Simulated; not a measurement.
# V2Te4, r2SCAN with spin-orbit coupling: a self-consistent calculation at fixed positions

Program: an electronic-structure code (development build), plane waves with its own PAW datasets. The cell is a known structure type with other elements put in, at an estimated volume. It was generated, and needn't be a real material.

## Input

Lengths are in Å, energies in eV and positions fractional. Keys for the starting density, mixing and convergence are left out.

```yaml
crystal:
  lattice:
    - [1.727682, 2.992433, 0.0]
    - [-1.727682, 2.992433, 0.0]
    - [0.0, 0.0, 13.724029]
  atoms:
    - { symbol: V, position: [0.33333, 0.33334, 0.25] }
    - { symbol: V, position: [0.66666, 0.66667, 0.75] }
    - { symbol: Te, position: [0.33333, 0.33334, 0.621] }
    - { symbol: Te, position: [0.66666, 0.66667, 0.121] }
    - { symbol: Te, position: [0.33333, 0.33334, 0.879] }
    - { symbol: Te, position: [0.66667, 0.66667, 0.379] }
kpoints:
  mp_grid: { grid: [6, 6, 2], shift: [0.0, 0.0, 0.0] }
magnetization:
  noncollinear: true
  spin_orbit: true
scf:
  occupations: { method: fermi_dirac, width: 0.019 }
hamiltonian:
  pseudopotentials: { kind: paw_fr }
  xc: r2scan
basis:
  ecutwfc: 500
```

## Result

- Free energy: -33767.8256 eV per cell, -5627.9709 eV per atom (its zero depends on the PAW datasets)
- Energy extrapolated to zero smearing: -33767.8201 eV per cell
- Valence electrons: 90
- k-points at the start of the run: 14
- Spin: spinor wavefunctions, with every site's spin moment under 0.01 μB

Electrons near each atom are the smooth valence density's integral over a sphere (radii in Å: V 1.40, Te 1.40). The spheres may overlap, only waves up to 11 Å⁻¹ are summed, and the values aren't ionic charges.

| Atom | Electrons |
|---|---|
| V 1 | 12.26 |
| V 2 | 12.26 |
| Te 3 | 14.24 |
| Te 4 | 14.24 |
| Te 5 | 14.24 |
| Te 6 | 14.24 |

Long-wave Fourier components of the smooth valence density, as the integral over the cell of the density times exp(-iG·r), in electrons:

| h k l | d, Å | Re | Im |
|---|---|---|---|
| 0 0 2 | 6.862 | -20.6 | 0.00 |
| 0 0 4 | 3.431 | -23.4 | 0.00 |
| 0 1 0 | 2.992 | -27.2 | 0.00 |
| 1 0 0 | 2.992 | -27.2 | 0.00 |
| 1 1 0 | 2.992 | -27.2 | 0.00 |
| 0 1 1 | 2.924 | 7.78 | 0.00 |
| 0 1 -1 | 2.924 | -7.78 | 0.00 |
| 1 0 1 | 2.924 | 7.78 | 0.00 |
| 1 0 -1 | 2.924 | -7.78 | 0.00 |
| 1 1 1 | 2.924 | -7.78 | 0.00 |
| 1 1 -1 | 2.924 | 7.78 | 0.00 |
| 0 1 2 | 2.743 | 6.88 | 0.00 |
| 0 1 -2 | 2.743 | 6.88 | 0.00 |
| 1 0 2 | 2.743 | 6.88 | 0.00 |

A later search on this cell and these settings reached a lower state, so the state above isn't the ground state.
